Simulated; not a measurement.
# P2Ag2K4, BLYP: a self-consistent calculation at fixed positions

Program: an electronic-structure code (development build), plane waves with its own PAW datasets. The cell is strained, with displaced atoms. It was generated, and needn't be a real material.

## Input

Lengths are in Å, energies in eV and positions fractional. Keys for the starting density, mixing and convergence are left out.

```yaml
crystal:
  lattice:
    - [4.939223, 3.947218, -0.158472]
    - [4.879218, -3.870688, -0.003815]
    - [0.098632, 0.119882, -6.26689]
  atoms:
    - { symbol: P, position: [0.270829, 0.736501, 0.742226] }
    - { symbol: P, position: [0.766379, 0.233082, 0.245593] }
    - { symbol: Ag, position: [0.503548, 0.485588, 0.985537] }
    - { symbol: Ag, position: [0.529255, 0.494724, 0.520045] }
    - { symbol: K, position: [0.709614, 0.928703, 0.748685] }
    - { symbol: K, position: [0.299931, 0.039359, 0.219099] }
    - { symbol: K, position: [0.975903, 0.689599, 0.249697] }
    - { symbol: K, position: [0.038706, 0.335482, 0.743578] }
kpoints:
  mp_grid: { grid: [3, 3, 3], shift: [0.5, 0.0, 0.5] }
magnetization:
  spin_polarized: false
scf:
  occupations: { method: fermi_dirac }
  lower_state_search: "off"
hamiltonian:
  pseudopotentials: { kind: paw }
  xc: blyp
basis:
  ecutwfc: 420
```

## Result

- Free energy: -22908.3103 eV per cell, -2863.5388 eV per atom (its zero depends on the PAW datasets)
- Energy extrapolated to zero smearing: -22908.3102 eV per cell
- Valence electrons: 84
- k-points at the start of the run: 14
- Spin: not polarised

Electrons near each atom are the smooth valence density's integral over a sphere (radii in Å: P 1.39, Ag 1.40, K 1.40). The spheres may overlap, only waves up to 11 Å⁻¹ are summed, and the values aren't ionic charges.

| Atom | Electrons |
|---|---|
| P 1 | 4.50 |
| P 2 | 4.33 |
| Ag 3 | 18.07 |
| Ag 4 | 18.15 |
| K 5 | 7.84 |
| K 6 | 7.83 |
| K 7 | 7.84 |
| K 8 | 7.85 |

Long-wave Fourier components of the smooth valence density, as the integral over the cell of the density times exp(-iG·r), in electrons:

| h k l | d, Å | Re | Im |
|---|---|---|---|
| 0 0 1 | 6.261 | 1.09 | 3.82 |
| 1 0 0 | 6.156 | -23.5 | 2.99 |
| 0 1 0 | 6.070 | -26.5 | -0.20 |
| 1 1 0 | 4.907 | 23.0 | -1.02 |
| 1 0 1 | 4.504 | -4.47 | -7.40 |
| 0 1 -1 | 4.380 | 0.48 | 3.99 |
| 0 1 1 | 4.336 | 2.17 | -6.45 |
| 1 0 -1 | 4.283 | 2.78 | 0.44 |
| 1 1 1 | 3.923 | -0.08 | 3.56 |
| 1 -1 0 | 3.906 | 20.8 | -3.79 |
| 1 1 -1 | 3.804 | -0.44 | 1.12 |
| 1 -1 1 | 3.373 | -20.7 | 3.99 |
| 1 -1 -1 | 3.258 | 20.7 | -3.82 |
| 0 0 2 | 3.130 | 0.83 | -3.73 |

This state isn't known to be the ground state.
